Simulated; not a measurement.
# O3EuCr, r2SCAN0: a self-consistent calculation at fixed positions

Program: an electronic-structure code (development build), plane waves with its own PAW datasets. The cell is a known structure type with other elements put in, at an estimated volume. It was generated, and needn't be a real material.

## Input

Lengths are in Å, energies in eV and positions fractional. Keys for the starting density, mixing and convergence are left out.

```yaml
crystal:
  lattice:
    - [3.98663, 0.0, 0.0]
    - [0.0, 3.98663, 0.0]
    - [0.0, 0.0, 3.98663]
  atoms:
    - { symbol: O, position: [0.5, 0.5, 0.0] }
    - { symbol: O, position: [0.0, 0.5, 0.5] }
    - { symbol: O, position: [0.5, 0.0, 0.5] }
    - { symbol: Eu, position: [0.0, 0.0, 0.0], spin: 7.0 }
    - { symbol: Cr, position: [0.5, 0.5, 0.5], spin: 3.0 }
kpoints:
  mp_grid: { grid: [5, 5, 5], shift: [0, 0, 0] }
magnetization:
  spin_polarized: true
scf:
  occupations: { method: fermi_dirac, width: 0.1268 }
hamiltonian:
  pseudopotentials: { kind: paw }
  xc: r2scan0
basis:
  ecutwfc: 500
```

## Result

- Free energy: -13869.0824 eV per cell, -2773.8165 eV per atom (its zero depends on the PAW datasets)
- Energy extrapolated to zero smearing: -13869.0817 eV per cell
- Valence electrons: 49
- k-points at the start of the run: 10
- Spin: collinear
- Total spin moment of the cell: about 9.0 μB

Electrons near each atom are the smooth valence density's integral over a sphere (radii in Å: O 0.95, Eu 1.40, Cr 1.40). The spheres may overlap, only waves up to 11 Å⁻¹ are summed, and the values aren't ionic charges. The spin moments are the program's own, from other spheres that don't overlap.

| Atom | Electrons | Spin moment, μB |
|---|---|---|
| O 1 | 5.74 | -0.03 |
| O 2 | 5.74 | -0.03 |
| O 3 | 5.74 | 0.01 |
| Eu 4 | 14.25 | 6.08 |
| Cr 5 | 13.96 | 2.46 |

Long-wave Fourier components of the smooth valence density, as the integral over the cell of the density times exp(-iG·r), in electrons:

| h k l | d, Å | Re | Im |
|---|---|---|---|
| 0 0 1 | 3.987 | -4.37 | 0.00 |
| 0 1 0 | 3.987 | -4.35 | 0.00 |
| 1 0 0 | 3.987 | -4.37 | 0.00 |
| 0 1 1 | 2.819 | 13.4 | 0.00 |
| 0 1 -1 | 2.819 | 13.4 | 0.00 |
| 1 0 1 | 2.819 | 13.4 | 0.00 |
| 1 0 -1 | 2.819 | 13.4 | 0.00 |
| 1 1 0 | 2.819 | 13.4 | 0.00 |
| 1 -1 0 | 2.819 | 13.4 | 0.00 |
| 1 1 1 | 2.302 | 10.5 | 0.00 |
| 1 1 -1 | 2.302 | 10.5 | 0.00 |
| 1 -1 1 | 2.302 | 10.5 | 0.00 |
| 1 -1 -1 | 2.302 | 10.5 | 0.00 |
| 0 0 2 | 1.993 | 21.4 | 0.00 |

This state isn't known to be the ground state. A hybrid can settle in a wrong state on a partly filled d or f shell, so these values are doubtful.
